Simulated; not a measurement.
# TlSc3B2EuPd3, PBE: a self-consistent calculation at fixed positions

Program: an electronic-structure code (development build), plane waves with its own PAW datasets. The cell is a stack of two films. It was generated, and needn't be a real material.

## Input

Lengths are in Å, energies in eV and positions fractional. Keys for the starting density, mixing and convergence are left out.

```yaml
crystal:
  lattice:
    - [4.334909, -0.052596, -0.0326]
    - [0.052596, -4.312792, 0.008944]
    - [-0.067006, -0.018384, 9.025381]
  atoms:
    - { symbol: Tl, position: [0.965312, 0.505611, 0.125048] }
    - { symbol: Sc, position: [0.9722, 0.985813, 0.392979] }
    - { symbol: Sc, position: [0.471299, 0.002677, 0.145474] }
    - { symbol: Sc, position: [0.463474, 0.462582, 0.39657] }
    - { symbol: B, position: [0.434953, 0.016402, 0.424195] }
    - { symbol: Eu, position: [0.69849, 0.434562, 0.687089] }
    - { symbol: Pd, position: [0.187409, 0.445668, 0.898771] }
    - { symbol: Pd, position: [0.709253, 0.906591, 0.898357] }
    - { symbol: Pd, position: [0.217152, 0.915714, 0.686277] }
    - { symbol: B, position: [0.199769, 0.950576, 0.905046] }
kpoints:
  mp_grid: { grid: [4, 4, 2], shift: [0.0, 0.5, 0.5] }
magnetization:
  spin_polarized: false
scf:
  occupations: { method: fermi_dirac }
  lower_state_search: "off"
hamiltonian:
  pseudopotentials: { kind: paw }
  xc: pbe
basis:
  ecutwfc: 420
```

## Result

- Free energy: -47841.1851 eV per cell, -4784.1185 eV per atom (its zero depends on the PAW datasets)
- Energy extrapolated to zero smearing: -47840.6864 eV per cell
- Valence electrons: 123
- k-points at the start of the run: 16
- Spin: not polarised

Electrons near each atom are the smooth valence density's integral over a sphere (radii in Å: Tl 1.40, Sc 1.40, B 1.15, Eu 1.40, Pd 1.40). The spheres may overlap, only waves up to 11 Å⁻¹ are summed, and the values aren't ionic charges.

| Atom | Electrons |
|---|---|
| Tl 1 | 11.69 |
| Sc 2 | 9.92 |
| Sc 3 | 9.72 |
| Sc 4 | 10.05 |
| B 5 | 3.12 |
| Eu 6 | 14.90 |
| Pd 7 | 17.79 |
| Pd 8 | 17.60 |
| Pd 9 | 17.51 |
| B 10 | 3.15 |

Long-wave Fourier components of the smooth valence density, as its integral over the cell times exp(-iG·r), in electrons:

| h k l | d, Å | Re | Im |
|---|---|---|---|
| 0 0 1 | 9.025 | 13.1 | 21.7 |
| 0 0 2 | 4.512 | -6.54 | 10.9 |
| 1 0 0 | 4.334 | 0.69 | -4.43 |
| 0 1 0 | 4.312 | 2.57 | 4.82 |
| 1 0 -1 | 3.930 | 3.05 | 0.36 |
| 0 1 1 | 3.897 | -8.50 | 3.30 |
| 0 1 -1 | 3.884 | 1.28 | 3.18 |
| 1 0 1 | 3.884 | 7.79 | 2.75 |
| 1 0 -2 | 3.149 | 1.29 | 0.53 |
| 0 1 2 | 3.124 | -1.85 | 0.67 |
| 0 1 -2 | 3.111 | -1.56 | -2.49 |
| 1 0 2 | 3.102 | 1.96 | 1.31 |
| 1 1 0 | 3.095 | -4.30 | 1.23 |
| 1 -1 0 | 3.020 | -2.93 | -2.58 |

This state isn't known to be the ground state.
